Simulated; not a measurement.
# C4N4Si, PBE: a self-consistent calculation at fixed positions

Program: an electronic-structure code (development build), plane waves with its own PAW datasets. The system is an isolated atom, molecule or cluster in a periodic box.

## Input

Lengths are in Å, energies in eV and positions fractional. Keys for the starting density, mixing and convergence are left out.

```yaml
crystal:
  lattice:
    - [14.619354, 0.0, 0.0]
    - [0.0, 14.619354, 0.0]
    - [0.0, 0.0, 14.619354]
  atoms:
    - { symbol: C, position: [0.434947735, 0.434947735, 0.434947735] }
    - { symbol: "N", position: [0.388070806, 0.388070806, 0.388070806] }
    - { symbol: C, position: [0.434947735, 0.565052265, 0.565052265] }
    - { symbol: "N", position: [0.388070806, 0.611929194, 0.611929194] }
    - { symbol: C, position: [0.565052265, 0.434947735, 0.565052265] }
    - { symbol: "N", position: [0.611929194, 0.388070806, 0.611929194] }
    - { symbol: C, position: [0.565052265, 0.565052265, 0.434947735] }
    - { symbol: "N", position: [0.611929194, 0.611929194, 0.388070806] }
    - { symbol: Si, position: [0.5, 0.5, 0.5] }
kpoints:
  mp_grid: { grid: [1, 1, 1], shift: [0.0, 0.0, 0.0] }
magnetization:
  spin_polarized: false
scf:
  occupations: { method: gaussian, width: 0.0255 }
  lower_state_search: "off"
hamiltonian:
  pseudopotentials: { kind: paw }
  xc: pbe
basis:
  ecutwfc: 420
```

## Result

- Free energy: -3168.3422 eV per cell, -352.0380 eV per atom (its zero depends on the PAW datasets)
- Energy extrapolated to zero smearing: -3168.3422 eV per cell
- Valence electrons: 40
- k-points at the start of the run: 1
- Spin: not polarised

Electrons near each atom are the smooth valence density's integral over a sphere (radii in Å: C 1.06, N 1.02, Si 1.40). The spheres may overlap, only waves up to 11 Å⁻¹ are summed, and the values aren't ionic charges.

| Atom | Electrons |
|---|---|
| C 1 | 4.82 |
| N 2 | 5.09 |
| C 3 | 4.82 |
| N 4 | 5.09 |
| C 5 | 4.82 |
| N 6 | 5.09 |
| C 7 | 4.82 |
| N 8 | 5.09 |
| Si 9 | 6.09 |

Long-wave Fourier components of the smooth valence density, as its integral over the cell times exp(-iG·r), in electrons:

| h k l | d, Å | Re | Im |
|---|---|---|---|
| 0 0 1 | 14.619 | -32.9 | 0.00 |
| 0 1 0 | 14.619 | -32.9 | 0.00 |
| 1 0 0 | 14.619 | -32.9 | 0.00 |
| 0 1 1 | 10.337 | 27.4 | 0.00 |
| 0 1 -1 | 10.337 | 27.4 | 0.00 |
| 1 0 1 | 10.337 | 27.4 | 0.00 |
| 1 0 -1 | 10.337 | 27.4 | 0.00 |
| 1 1 0 | 10.337 | 27.4 | 0.00 |
| 1 -1 0 | 10.337 | 27.4 | 0.00 |
| 1 1 1 | 8.441 | -23.0 | 6.25 |
| 1 1 -1 | 8.441 | -23.0 | -6.25 |
| 1 -1 1 | 8.441 | -23.0 | -6.25 |
| 1 -1 -1 | 8.441 | -23.0 | 6.25 |
| 0 0 2 | 7.310 | 15.7 | 0.00 |

This state isn't known to be the ground state.
